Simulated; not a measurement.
# ThIr5, RPBE: a self-consistent calculation at fixed positions

Program: an electronic-structure code (development build), plane waves with its own PAW datasets. The cell matches entry 1539215 of the Crystallography Open Database, at 0.973 times its volume per atom.

## Input

Lengths are in Å, energies in eV and positions fractional. Keys for the starting density, mixing and convergence are left out.

```yaml
crystal:
  lattice:
    - [5.28721873, 0.0, 0.0]
    - [-2.64360937, 4.57887017, 0.0]
    - [0.0, 0.0, 4.24761377]
  atoms:
    - { symbol: Th, position: [0.0, 0.0, 0.0] }
    - { symbol: Ir, position: [0.5, 0.0, 0.5] }
    - { symbol: Ir, position: [0.5, 0.5, 0.5] }
    - { symbol: Ir, position: [0.0, 0.5, 0.5] }
    - { symbol: Ir, position: [0.3333, 0.6667, 0.0] }
    - { symbol: Ir, position: [0.6666, 0.3333, 0.0] }
kpoints:
  mp_grid: { grid: [4, 4, 4], shift: [0.0, 0.0, 0.5] }
magnetization:
  spin_polarized: false
scf:
  occupations: { method: fermi_dirac }
  lower_state_search: "off"
hamiltonian:
  pseudopotentials: { kind: paw }
  xc: rpbe
basis:
  ecutwfc: 420
```

## Result

- Free energy: -72997.8849 eV per cell, -12166.3141 eV per atom (its zero depends on the PAW datasets)
- Energy extrapolated to zero smearing: -72997.7620 eV per cell
- Valence electrons: 97
- k-points at the start of the run: 14
- Spin: not polarised

Electrons near each atom are the smooth valence density's integral over a sphere (radii in Å: Th 1.40, Ir 1.40). The spheres may overlap, only waves up to 11 Å⁻¹ are summed, and the values aren't ionic charges.

| Atom | Electrons |
|---|---|
| Th 1 | 8.59 |
| Ir 2 | 16.28 |
| Ir 3 | 16.28 |
| Ir 4 | 16.28 |
| Ir 5 | 16.30 |
| Ir 6 | 16.30 |

Long-wave Fourier components of the smooth valence density, as its integral over the cell times exp(-iG·r), in electrons:

| h k l | d, Å | Re | Im |
|---|---|---|---|
| 0 1 0 | 4.579 | -19.5 | 0.00 |
| 1 -1 0 | 4.579 | -19.6 | 0.00 |
| 1 0 0 | 4.579 | -19.6 | 0.00 |
| 0 0 1 | 4.248 | -6.11 | 0.00 |
| 0 1 1 | 3.114 | 4.08 | 0.00 |
| 0 1 -1 | 3.114 | 4.08 | 0.00 |
| 1 -1 1 | 3.114 | 4.08 | 0.00 |
| 1 -1 -1 | 3.114 | 4.08 | 0.00 |
| 1 0 1 | 3.114 | 4.08 | 0.00 |
| 1 0 -1 | 3.114 | 4.08 | 0.00 |
| 1 -2 0 | 2.644 | 11.2 | 0.01 |
| 1 1 0 | 2.644 | 11.2 | 0.01 |
| 2 -1 0 | 2.644 | 11.2 | 0.01 |
| 0 2 0 | 2.289 | 15.9 | 0.00 |

This state isn't known to be the ground state.
